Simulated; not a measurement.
# Si4Cu4Nb5, PBE: a self-consistent calculation at fixed positions

Program: an electronic-structure code (development build), plane waves with its own PAW datasets. The cell is disordered. It was generated, and needn't be a real material.

## Input

Lengths are in Å, energies in eV and positions fractional. Keys for the starting density, mixing and convergence are left out.

```yaml
crystal:
  lattice:
    - [6.378831, 0.411447, 0.909673]
    - [0.578983, 5.091259, 0.060748]
    - [-0.105187, -1.521262, 6.548756]
  atoms:
    - { symbol: Si, position: [0.797121, 0.693291, 0.171291] }
    - { symbol: Si, position: [0.547721, 0.586792, 0.467908] }
    - { symbol: Si, position: [0.887465, 0.406465, 0.367118] }
    - { symbol: Si, position: [0.790909, 0.262261, 0.772162] }
    - { symbol: Cu, position: [0.786326, 0.873754, 0.522665] }
    - { symbol: Cu, position: [0.357797, 0.578478, 0.780079] }
    - { symbol: Cu, position: [0.997924, 0.556693, 0.693005] }
    - { symbol: Cu, position: [0.47752, 0.097871, 0.792154] }
    - { symbol: Nb, position: [0.281294, 0.307792, 0.359487] }
    - { symbol: Nb, position: [0.683969, 0.162749, 0.113562] }
    - { symbol: Nb, position: [0.178197, 0.803602, 0.165063] }
    - { symbol: Nb, position: [0.169671, 0.947335, 0.596082] }
    - { symbol: Nb, position: [0.086227, 0.283828, 0.999314] }
kpoints:
  mp_grid: { grid: [3, 4, 3], shift: [0.5, 0.5, 0.0] }
magnetization:
  spin_polarized: false
scf:
  occupations: { method: gaussian, width: 0.0223 }
  lower_state_search: "off"
hamiltonian:
  pseudopotentials: { kind: paw }
  xc: pbe
basis:
  ecutwfc: 420
```

## Result

- Free energy: -51800.7633 eV per cell, -3984.6741 eV per atom (its zero depends on the PAW datasets)
- Energy extrapolated to zero smearing: -51800.7628 eV per cell
- Valence electrons: 157
- k-points at the start of the run: 18
- Spin: not polarised

Electrons near each atom are the smooth valence density's integral over a sphere (radii in Å: Si 1.40, Cu 1.40, Nb 1.40). The spheres may overlap, only waves up to 11 Å⁻¹ are summed, and the values aren't ionic charges.

| Atom | Electrons |
|---|---|
| Si 1 | 3.85 |
| Si 2 | 3.79 |
| Si 3 | 4.16 |
| Si 4 | 3.74 |
| Cu 5 | 19.08 |
| Cu 6 | 18.71 |
| Cu 7 | 18.91 |
| Cu 8 | 18.77 |
| Nb 9 | 11.57 |
| Nb 10 | 11.52 |
| Nb 11 | 11.29 |
| Nb 12 | 11.51 |
| Nb 13 | 11.63 |

Long-wave Fourier components of the smooth valence density, as its integral over the cell times exp(-iG·r), in electrons:

| h k l | d, Å | Re | Im |
|---|---|---|---|
| 0 0 1 | 6.491 | -10.0 | 32.2 |
| 1 0 0 | 6.282 | 7.16 | -16.2 |
| 1 0 1 | 4.899 | -0.14 | -17.3 |
| 0 1 0 | 4.898 | 1.87 | 1.03 |
| 0 1 -1 | 4.455 | 3.93 | -12.1 |
| 1 1 0 | 4.317 | -16.0 | 29.5 |
| 1 0 -1 | 4.207 | -19.0 | -1.57 |
| 1 1 -1 | 3.786 | 21.8 | 3.96 |
| 1 -1 0 | 3.527 | -11.7 | 3.13 |
| 0 1 1 | 3.525 | -12.7 | -30.3 |
| 1 -1 1 | 3.499 | -23.3 | -12.4 |
| 1 1 1 | 3.430 | 3.30 | -20.8 |
| 0 0 2 | 3.246 | -18.8 | -13.1 |
| 2 0 0 | 3.141 | -4.52 | 6.90 |

This state isn't known to be the ground state.
